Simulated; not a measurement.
# KTmSe2, r2SCAN: a self-consistent calculation at fixed positions

Program: an electronic-structure code (development build), plane waves with its own PAW datasets. The cell is a known structure type with other elements put in, then strained and with its atoms displaced. It was generated, and needn't be a real material.

## Input

Lengths are in Å, energies in eV and positions fractional. Keys for the starting density, mixing and convergence are left out.

```yaml
crystal:
  lattice:
    - [1.950585, 3.525364, 0.120429]
    - [-2.069603, 3.594078, 0.08241]
    - [0.109287, -2.158717, 7.158723]
  atoms:
    - { symbol: K, position: [0.064103, 0.90616, 0.949242] }
    - { symbol: Tm, position: [0.51406, 0.503553, 0.517941] }
    - { symbol: Se, position: [0.318644, 0.132, 0.705986] }
    - { symbol: Se, position: [0.794411, 0.721745, 0.333266] }
kpoints:
  mp_grid: { grid: [5, 5, 3], shift: [0.0, 0.0, 0.5] }
magnetization:
  spin_polarized: false
scf:
  occupations: { method: gaussian, width: 0.0203 }
  lower_state_search: standard
hamiltonian:
  pseudopotentials: { kind: paw }
  xc: r2scan
basis:
  ecutwfc: 500
```

## Result

- Free energy: -25426.3039 eV per cell, -6356.5760 eV per atom (its zero depends on the PAW datasets)
- Energy extrapolated to zero smearing: -25426.3030 eV per cell
- Valence electrons: 64
- k-points at the start of the run: 38
- Spin: not polarised

Electrons near each atom are the smooth valence density's integral over a sphere (radii in Å: K 1.40, Tm 1.40, Se 1.40). The spheres may overlap, only waves up to 11 Å⁻¹ are summed, and the values aren't ionic charges.

| Atom | Electrons |
|---|---|
| K 1 | 7.93 |
| Tm 2 | 21.08 |
| Se 3 | 15.34 |
| Se 4 | 15.22 |

Long-wave Fourier components of the smooth valence density, as its integral over the cell times exp(-iG·r), in electrons:

| h k l | d, Å | Re | Im |
|---|---|---|---|
| 0 0 1 | 7.216 | -25.1 | 6.25 |
| 0 0 2 | 3.608 | 4.96 | 3.76 |
| 0 1 0 | 3.510 | -6.25 | 6.56 |
| 1 1 -1 | 3.474 | -6.84 | 0.32 |
| 1 1 0 | 3.437 | -0.86 | -3.27 |
| 1 0 0 | 3.429 | -13.3 | -0.15 |
| 0 1 -1 | 3.363 | 2.53 | -9.90 |
| 1 0 -1 | 3.241 | 0.55 | 1.55 |
| 0 1 1 | 2.984 | 34.7 | 7.45 |
| 1 0 1 | 2.970 | 38.7 | -13.1 |
| 1 1 -2 | 2.894 | 36.4 | 5.78 |
| 1 1 1 | 2.829 | 1.33 | 5.45 |
| 0 1 -2 | 2.731 | -2.31 | 3.44 |
| 1 0 -2 | 2.638 | 3.12 | -7.48 |

This state isn't known to be the ground state.
